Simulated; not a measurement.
# Pt2Al3B, r2SCAN: a self-consistent calculation at fixed positions

Program: an electronic-structure code (development build), plane waves with its own PAW datasets. The cell is a crystal's, with a point defect. It was generated, and needn't be a real material.

## Input

Lengths are in Å, energies in eV and positions fractional. Keys for the starting density, mixing and convergence are left out.

```yaml
crystal:
  lattice:
    - [-2.805715, 0.083561, 2.910583]
    - [2.800055, 0.042012, 2.904922]
    - [-0.041549, 5.768161, 0.125572]
  atoms:
    - { symbol: Pt, position: [0.012086, 0.990986, 0.017005] }
    - { symbol: Pt, position: [0.499887, 0.465471, 0.502403] }
    - { symbol: Al, position: [0.007539, 0.469053, 0.261702] }
    - { symbol: Al, position: [0.54143, 0.028588, 0.75107] }
    - { symbol: B, position: [0.983043, 0.494507, 0.768856] }
    - { symbol: Al, position: [0.446508, 0.986636, 0.236392] }
kpoints:
  mp_grid: { grid: [5, 5, 3], shift: [0.5, 0.0, 0.5] }
magnetization:
  spin_polarized: false
scf:
  occupations: { method: fermi_dirac, width: 0.0243 }
  lower_state_search: "off"
hamiltonian:
  pseudopotentials: { kind: paw }
  xc: r2scan
basis:
  ecutwfc: 500
```

## Result

- Free energy: -26853.1817 eV per cell, -4475.5303 eV per atom (its zero depends on the PAW datasets)
- Energy extrapolated to zero smearing: -26853.1795 eV per cell
- Valence electrons: 48
- k-points at the start of the run: 38
- Spin: not polarised

Electrons near each atom are the smooth valence density's integral over a sphere (radii in Å: Pt 1.40, Al 1.40, B 1.15). The spheres may overlap, only waves up to 11 Å⁻¹ are summed, and the values aren't ionic charges.

| Atom | Electrons |
|---|---|
| Pt 1 | 17.49 |
| Pt 2 | 17.41 |
| Al 3 | 2.59 |
| Al 4 | 2.44 |
| B 5 | 2.30 |
| Al 6 | 2.74 |

Long-wave Fourier components of the smooth valence density, as its integral over the cell times exp(-iG·r), in electrons:

| h k l | d, Å | Re | Im |
|---|---|---|---|
| 0 0 1 | 5.764 | 0.23 | -1.03 |
| 1 0 0 | 4.037 | 0.78 | -1.02 |
| 0 1 0 | 4.031 | -0.43 | -2.60 |
| 1 0 1 | 3.372 | 23.2 | -1.66 |
| 0 1 1 | 3.334 | 23.6 | 1.02 |
| 0 1 -1 | 3.273 | 22.9 | 5.50 |
| 1 0 -1 | 3.245 | 23.9 | -0.22 |
| 1 1 0 | 2.906 | 18.5 | 1.86 |
| 0 0 2 | 2.882 | 18.4 | -2.31 |
| 1 -1 0 | 2.803 | 17.9 | -3.68 |
| 1 1 1 | 2.641 | -0.12 | -3.98 |
| 1 1 -1 | 2.551 | 0.16 | -0.69 |
| 1 -1 1 | 2.535 | -0.07 | -0.80 |
| 1 -1 -1 | 2.506 | 0.00 | 2.35 |

This state isn't known to be the ground state.
